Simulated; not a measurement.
# Rb4Na4S4, PBE: a self-consistent calculation at fixed positions

Program: an electronic-structure code (development build), plane waves with its own PAW datasets. The cell is strained, with displaced atoms. It was generated, and needn't be a real material.

## Input

Lengths are in Å, energies in eV and positions fractional. Keys for the starting density, mixing and convergence are left out.

```yaml
crystal:
  lattice:
    - [5.001011, -0.199224, -7.735496]
    - [-0.00745, 4.684799, 0.119139]
    - [4.3994, 0.184325, 7.361748]
  atoms:
    - { symbol: Rb, position: [0.178778, 0.516161, 0.82459] }
    - { symbol: Rb, position: [0.682573, 0.49064, 0.333823] }
    - { symbol: Rb, position: [0.078544, 0.996682, 0.435006] }
    - { symbol: Rb, position: [0.573653, 0.002134, 0.921555] }
    - { symbol: Na, position: [0.989785, 0.988294, 0.9964] }
    - { symbol: Na, position: [0.495148, 0.00655, 0.496405] }
    - { symbol: Na, position: [0.252056, 0.497671, 0.258692] }
    - { symbol: Na, position: [0.746719, 0.497383, 0.74229] }
    - { symbol: S, position: [0.404072, 0.486597, 0.608324] }
    - { symbol: S, position: [0.895325, 0.492726, 0.10592] }
    - { symbol: S, position: [0.347013, 0.006384, 0.134232] }
    - { symbol: S, position: [0.848329, 0.974912, 0.643977] }
kpoints:
  mp_grid: { grid: [2, 4, 3], shift: [0.0, 0.5, 0.5] }
magnetization:
  spin_polarized: false
scf:
  occupations: { method: fermi_dirac }
  lower_state_search: "off"
hamiltonian:
  pseudopotentials: { kind: paw }
  xc: pbe
basis:
  ecutwfc: 420
```

## Result

- Free energy: -22635.9185 eV per cell, -1886.3265 eV per atom (its zero depends on the PAW datasets)
- Energy extrapolated to zero smearing: -22635.9185 eV per cell
- Valence electrons: 96
- k-points at the start of the run: 12
- Spin: not polarised

Electrons near each atom are the smooth valence density's integral over a sphere (radii in Å: Rb 1.40, Na 1.40, S 1.32). The spheres may overlap, only waves up to 11 Å⁻¹ are summed, and the values aren't ionic charges.

| Atom | Electrons |
|---|---|
| Rb 1 | 7.47 |
| Rb 2 | 7.47 |
| Rb 3 | 7.47 |
| Rb 4 | 7.47 |
| Na 5 | 8.35 |
| Na 6 | 8.35 |
| Na 7 | 8.34 |
| Na 8 | 8.37 |
| S 9 | 5.30 |
| S 10 | 5.27 |
| S 11 | 5.27 |
| S 12 | 5.29 |

Long-wave Fourier components of the smooth valence density, as the integral over the cell of the density times exp(-iG·r), in electrons:

| h k l | d, Å | Re | Im |
|---|---|---|---|
| 1 0 0 | 8.259 | -0.39 | 0.38 |
| 0 0 1 | 7.689 | -1.19 | 1.07 |
| 1 0 -1 | 7.524 | 21.0 | 0.45 |
| 1 0 1 | 4.689 | 0.02 | -0.53 |
| 0 1 0 | 4.680 | -0.03 | 0.27 |
| 2 0 -1 | 4.577 | -0.22 | 0.58 |
| 1 0 -2 | 4.284 | -0.73 | 0.46 |
| 2 0 0 | 4.129 | -1.11 | -1.00 |
| 1 -1 0 | 4.122 | 0.03 | -2.25 |
| 1 -1 -1 | 4.067 | -1.26 | 2.73 |
| 0 1 1 | 4.045 | -0.23 | 1.10 |
| 1 1 0 | 4.024 | 0.28 | 1.79 |
| 0 1 -1 | 3.953 | 2.23 | 0.35 |
| 1 1 -1 | 3.887 | 0.92 | 2.52 |

This state isn't known to be the ground state.
